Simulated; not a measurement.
# Ag3Cr3Se6, r2SCAN +U: a self-consistent calculation at fixed positions

Program: an electronic-structure code (development build), plane waves with its own PAW datasets. The cell is a slab in vacuum. It was generated, and needn't be a real material.

## Input

Lengths are in Å, energies in eV and positions fractional. Keys for the starting density, mixing and convergence are left out.

```yaml
crystal:
  lattice:
    - [3.705805, 0.0, 0.0]
    - [1.889956, 7.214306, 0.0]
    - [0.0, 0.0, 25.02437629]
  atoms:
    - { symbol: Ag, position: [0.558398, 0.387194, 0.39313437] }
    - { symbol: Ag, position: [0.064425, 0.369434, 0.52163872] }
    - { symbol: Ag, position: [0.617394, 0.239129, 0.64017503] }
    - { symbol: Cr, position: [0.761797, 0.995068, 0.37018602] }
    - { symbol: Cr, position: [0.353446, 0.889746, 0.50640519] }
    - { symbol: Cr, position: [0.811119, 0.8294, 0.62500813] }
    - { symbol: Se, position: [0.414407, 0.737286, 0.4065279] }
    - { symbol: Se, position: [0.945939, 0.693629, 0.53234037] }
    - { symbol: Se, position: [0.421487, 0.646793, 0.6603312] }
    - { symbol: Se, position: [0.080867, 0.202193, 0.33966881] }
    - { symbol: Se, position: [0.677287, 0.121074, 0.46744629] }
    - { symbol: Se, position: [0.200866, 0.058009, 0.59073231] }
kpoints:
  mp_grid: { grid: [5, 3, 1], shift: [0.5, 0.0, 0.0] }
magnetization:
  spin_polarized: false
scf:
  occupations: { method: fermi_dirac }
  lower_state_search: "off"
hamiltonian:
  pseudopotentials: { kind: paw }
  xc: r2scan
  hubbard:
    projectors: all-electron-ortho-atomic
    sites: [{ species: Cr, l: d, u_eff: 1.83 }]
efield:
  axis: 3
  dipole_correction: true
basis:
  ecutwfc: 500
```

## Result

- Free energy: -65820.6310 eV per cell, -5485.0526 eV per atom (its zero depends on the PAW datasets)
- Energy extrapolated to zero smearing: -65820.5333 eV per cell
- Valence electrons: 195
- k-points at the start of the run: 8
- Spin: not polarised

Electrons near each atom are the smooth valence density's integral over a sphere (radii in Å: Ag 1.40, Cr 1.40, Se 1.40). The spheres may overlap, only waves up to 11 Å⁻¹ are summed, and the values aren't ionic charges.

| Atom | Electrons |
|---|---|
| Ag 1 | 18.09 |
| Ag 2 | 18.01 |
| Ag 3 | 17.96 |
| Cr 4 | 13.04 |
| Cr 5 | 13.28 |
| Cr 6 | 13.20 |
| Se 7 | 14.98 |
| Se 8 | 15.29 |
| Se 9 | 15.03 |
| Se 10 | 15.16 |
| Se 11 | 15.10 |
| Se 12 | 15.24 |

Eigenvalues of the Hubbard occupation matrices (for one spin):

- Cr 4 3d: 0.15 0.20 0.43 0.67 0.97
- Cr 5 3d: 0.13 0.32 0.33 0.78 0.91
- Cr 6 3d: 0.16 0.18 0.41 0.74 0.95

Long-wave Fourier components of the smooth valence density, as the integral over the cell of the density times exp(-iG·r), in electrons:

| h k l | d, Å | Re | Im |
|---|---|---|---|
| 0 0 1 | 25.024 | -153 | 5.38 |
| 0 0 2 | 12.512 | 58.9 | -5.95 |
| 0 0 3 | 8.341 | 23.5 | 2.01 |
| 0 1 0 | 7.214 | 18.4 | -10.9 |
| 0 1 1 | 6.932 | -30.8 | 2.62 |
| 0 1 -1 | 6.932 | 0.66 | 9.44 |
| 0 0 4 | 6.256 | -47.2 | 0.96 |
| 0 1 2 | 6.250 | 23.0 | 3.97 |
| 0 1 -2 | 6.250 | -9.61 | 4.65 |
| 0 1 3 | 5.457 | 0.50 | -2.14 |
| 0 1 -3 | 5.457 | 5.44 | -19.8 |
| 0 0 5 | 5.005 | 15.5 | 2.75 |
| 0 1 4 | 4.726 | -19.1 | -3.14 |
| 0 1 -4 | 4.726 | 1.01 | 19.5 |

This state isn't known to be the ground state. Spin polarisation was switched off, and a magnetic state may lie much lower.
